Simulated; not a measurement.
# KOsCl6, a composed functional: a self-consistent calculation at fixed positions

Program: an electronic-structure code (development build), plane waves with its own PAW datasets. The cell is a crystal's, with a point defect. It was generated, and needn't be a real material.

## Input

Lengths are in Å, energies in eV and positions fractional. Keys for the starting density, mixing and convergence are left out.

```yaml
crystal:
  lattice:
    - [-0.075952, 4.929796, 4.84525]
    - [4.707576, 0.083292, 4.686006]
    - [4.780919, 4.843896, 0.009948]
  atoms:
    - { symbol: K, position: [0.755851, 0.748203, 0.748171] }
    - { symbol: Os, position: [0.002572, 0.003008, 0.997017] }
    - { symbol: Cl, position: [0.75151, 0.251853, 0.242006] }
    - { symbol: Cl, position: [0.248203, 0.763663, 0.230687] }
    - { symbol: Cl, position: [0.244483, 0.744275, 0.751556] }
    - { symbol: Cl, position: [0.770654, 0.24229, 0.754523] }
    - { symbol: Cl, position: [0.242619, 0.246604, 0.762125] }
    - { symbol: Cl, position: [0.756134, 0.754882, 0.25117] }
kpoints:
  mp_grid: { grid: [3, 4, 3], shift: [0.0, 0.5, 0.5] }
magnetization:
  spin_polarized: false
scf:
  occupations: { method: gaussian, width: 0.0189 }
  lower_state_search: "off"
hamiltonian:
  pseudopotentials: { kind: paw }
  xc: { exchange: { rpw86: 0.4, slater: 0.6 }, correlation: pbe }
basis:
  ecutwfc: 420
```

## Result

- Free energy: -19036.8744 eV per cell, -2379.6093 eV per atom (its zero depends on the PAW datasets)
- Energy extrapolated to zero smearing: -19036.8735 eV per cell
- Valence electrons: 67
- k-points at the start of the run: 18
- Spin: not polarised

Electrons near each atom are the smooth valence density's integral over a sphere (radii in Å: K 1.40, Os 1.40, Cl 1.28). The spheres may overlap, only waves up to 11 Å⁻¹ are summed, and the values aren't ionic charges.

| Atom | Electrons |
|---|---|
| K 1 | 7.79 |
| Os 2 | 14.81 |
| Cl 3 | 6.15 |
| Cl 4 | 6.17 |
| Cl 5 | 6.12 |
| Cl 6 | 6.19 |
| Cl 7 | 6.18 |
| Cl 8 | 6.15 |

Long-wave Fourier components of the smooth valence density, as its integral over the cell times exp(-iG·r), in electrons:

| h k l | d, Å | Re | Im |
|---|---|---|---|
| 1 0 0 | 5.661 | 15.1 | 6.93 |
| 1 1 1 | 5.542 | 14.2 | -7.39 |
| 0 0 1 | 5.529 | 14.7 | 7.39 |
| 0 1 0 | 5.415 | 13.7 | 6.83 |
| 1 0 1 | 4.843 | 16.3 | 0.30 |
| 0 1 1 | 4.780 | 16.0 | -0.71 |
| 1 1 0 | 4.757 | 16.0 | -0.81 |
| 2 1 1 | 3.455 | 7.53 | 0.90 |
| 1 0 -1 | 3.426 | 7.35 | -1.78 |
| 1 1 2 | 3.403 | 7.42 | -1.31 |
| 1 -1 0 | 3.402 | 7.41 | 0.15 |
| 0 1 -1 | 3.335 | 7.39 | -0.22 |
| 1 2 1 | 3.320 | 7.27 | -0.84 |
| 2 0 1 | 2.949 | 7.44 | -4.93 |

This state isn't known to be the ground state.
